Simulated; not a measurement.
# NbRe3, LDA with spin-orbit coupling: a self-consistent calculation at fixed positions

Program: an electronic-structure code (development build), plane waves with its own PAW datasets. The cell is a known structure type with other elements put in, at an estimated volume. It was generated, and needn't be a real material.

## Input

Lengths are in Å, energies in eV and positions fractional. Keys for the starting density, mixing and convergence are left out.

```yaml
crystal:
  lattice:
    - [3.854005, 0.0, 0.0]
    - [0.0, 3.854005, 0.0]
    - [0.0, 0.0, 3.854005]
  atoms:
    - { symbol: Nb, position: [0.0, 0.0, 0.0] }
    - { symbol: Re, position: [0.0, 0.5, 0.5] }
    - { symbol: Re, position: [0.5, 0.0, 0.5] }
    - { symbol: Re, position: [0.5, 0.5, 0.0] }
kpoints:
  mp_grid: { grid: [5, 5, 5], shift: [0.0, 0.0, 0.0] }
magnetization:
  noncollinear: true
  spin_orbit: true
scf:
  occupations: { method: gaussian, width: 0.1512 }
hamiltonian:
  pseudopotentials: { kind: paw_fr }
  xc: lda
basis:
  ecutwfc: 420
```

## Result

- Free energy: -36343.3336 eV per cell, -9085.8334 eV per atom (its zero depends on the PAW datasets)
- Energy extrapolated to zero smearing: -36343.3046 eV per cell
- Valence electrons: 58
- k-points at the start of the run: 10
- Spin: spinor wavefunctions, with every site's spin moment under 0.01 μB

Electrons near each atom are the smooth valence density's integral over a sphere (radii in Å: Nb 1.40, Re 1.40). The spheres may overlap, only waves up to 11 Å⁻¹ are summed, and the values aren't ionic charges.

| Atom | Electrons |
|---|---|
| Nb 1 | 12.01 |
| Re 2 | 14.13 |
| Re 3 | 14.13 |
| Re 4 | 14.13 |

Long-wave Fourier components of the smooth valence density, as its integral over the cell times exp(-iG·r), in electrons:

| h k l | d, Å | Re | Im |
|---|---|---|---|
| 0 0 1 | 3.854 | -1.66 | 0.00 |
| 0 1 0 | 3.854 | -1.66 | 0.00 |
| 1 0 0 | 3.854 | -1.66 | 0.00 |
| 0 1 1 | 2.725 | -1.28 | 0.00 |
| 0 1 -1 | 2.725 | -1.28 | 0.00 |
| 1 0 1 | 2.725 | -1.28 | 0.00 |
| 1 0 -1 | 2.725 | -1.28 | 0.00 |
| 1 1 0 | 2.725 | -1.28 | 0.00 |
| 1 -1 0 | 2.725 | -1.28 | 0.00 |
| 1 1 1 | 2.225 | 20.9 | 0.00 |
| 1 1 -1 | 2.225 | 20.9 | 0.00 |
| 1 -1 1 | 2.225 | 20.9 | 0.00 |
| 1 -1 -1 | 2.225 | 20.9 | 0.00 |
| 0 0 2 | 1.927 | 15.9 | 0.00 |

This state isn't known to be the ground state.
